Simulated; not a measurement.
# In4Hg2Se6, r2SCAN: a self-consistent calculation at fixed positions

Program: an electronic-structure code (development build), plane waves with its own PAW datasets. The cell is a known structure type with other elements put in, at an estimated volume. It was generated, and needn't be a real material.

## Input

Lengths are in Å, energies in eV and positions fractional. Keys for the starting density, mixing and convergence are left out.

```yaml
crystal:
  lattice:
    - [7.654421, 0.0, 0.0]
    - [0.0, 7.654421, 0.0]
    - [0.0, 0.0, 5.516554]
  atoms:
    - { symbol: In, position: [0.0, 0.0, 0.0] }
    - { symbol: In, position: [0.5, 0.0, 0.0] }
    - { symbol: In, position: [0.0, 0.5, 0.0] }
    - { symbol: In, position: [0.5, 0.5, 0.0] }
    - { symbol: Hg, position: [0.33333, 0.66667, 0.3507] }
    - { symbol: Hg, position: [0.66667, 0.33333, 0.6493] }
    - { symbol: Se, position: [0.8196, 0.1804, 0.2492] }
    - { symbol: Se, position: [0.8196, 0.6392, 0.2492] }
    - { symbol: Se, position: [0.3608, 0.1804, 0.2492] }
    - { symbol: Se, position: [0.1804, 0.8196, 0.7508] }
    - { symbol: Se, position: [0.6392, 0.8196, 0.7508] }
    - { symbol: Se, position: [0.1804, 0.3608, 0.7508] }
kpoints:
  mp_grid: { grid: [3, 3, 3], shift: [0.5, 0.5, 0.5] }
magnetization:
  spin_polarized: false
scf:
  occupations: { method: fermi_dirac }
  lower_state_search: "off"
hamiltonian:
  pseudopotentials: { kind: paw }
  xc: r2scan
total_charge: -1
basis:
  ecutwfc: 500
```

## Result

- Free energy: -82962.8964 eV per cell, -6913.5747 eV per atom (its zero depends on the PAW datasets)
- Energy extrapolated to zero smearing: -82962.8648 eV per cell
- Valence electrons: 189
- k-points at the start of the run: 10
- Spin: not polarised

Electrons near each atom are the smooth valence density's integral over a sphere (radii in Å: In 1.40, Hg 1.40, Se 1.40). The spheres may overlap, only waves up to 11 Å⁻¹ are summed, and the values aren't ionic charges.

| Atom | Electrons |
|---|---|
| In 1 | 11.49 |
| In 2 | 11.84 |
| In 3 | 11.84 |
| In 4 | 11.46 |
| Hg 5 | 18.61 |
| Hg 6 | 18.61 |
| Se 7 | 15.15 |
| Se 8 | 15.24 |
| Se 9 | 15.24 |
| Se 10 | 15.15 |
| Se 11 | 15.24 |
| Se 12 | 15.24 |

Long-wave Fourier components of the smooth valence density, as its integral over the cell times exp(-iG·r), in electrons:

| h k l | d, Å | Re | Im |
|---|---|---|---|
| 0 1 0 | 7.654 | -12.2 | 0.00 |
| 1 0 0 | 7.654 | -12.2 | 0.00 |
| 0 0 1 | 5.517 | 22.8 | 0.00 |
| 1 1 0 | 5.412 | 7.74 | 0.00 |
| 1 -1 0 | 5.412 | -11.2 | 0.00 |
| 0 1 1 | 4.475 | 3.69 | 0.00 |
| 0 1 -1 | 4.475 | 14.9 | 0.00 |
| 1 0 1 | 4.475 | 14.9 | 0.00 |
| 1 0 -1 | 4.475 | 3.69 | 0.00 |
| 1 1 1 | 3.864 | -17.5 | 0.00 |
| 1 1 -1 | 3.864 | -17.5 | 0.00 |
| 1 -1 1 | 3.864 | 3.45 | 0.00 |
| 1 -1 -1 | 3.864 | 14.4 | 0.00 |
| 0 2 0 | 3.827 | -15.3 | 0.00 |

This state isn't known to be the ground state.
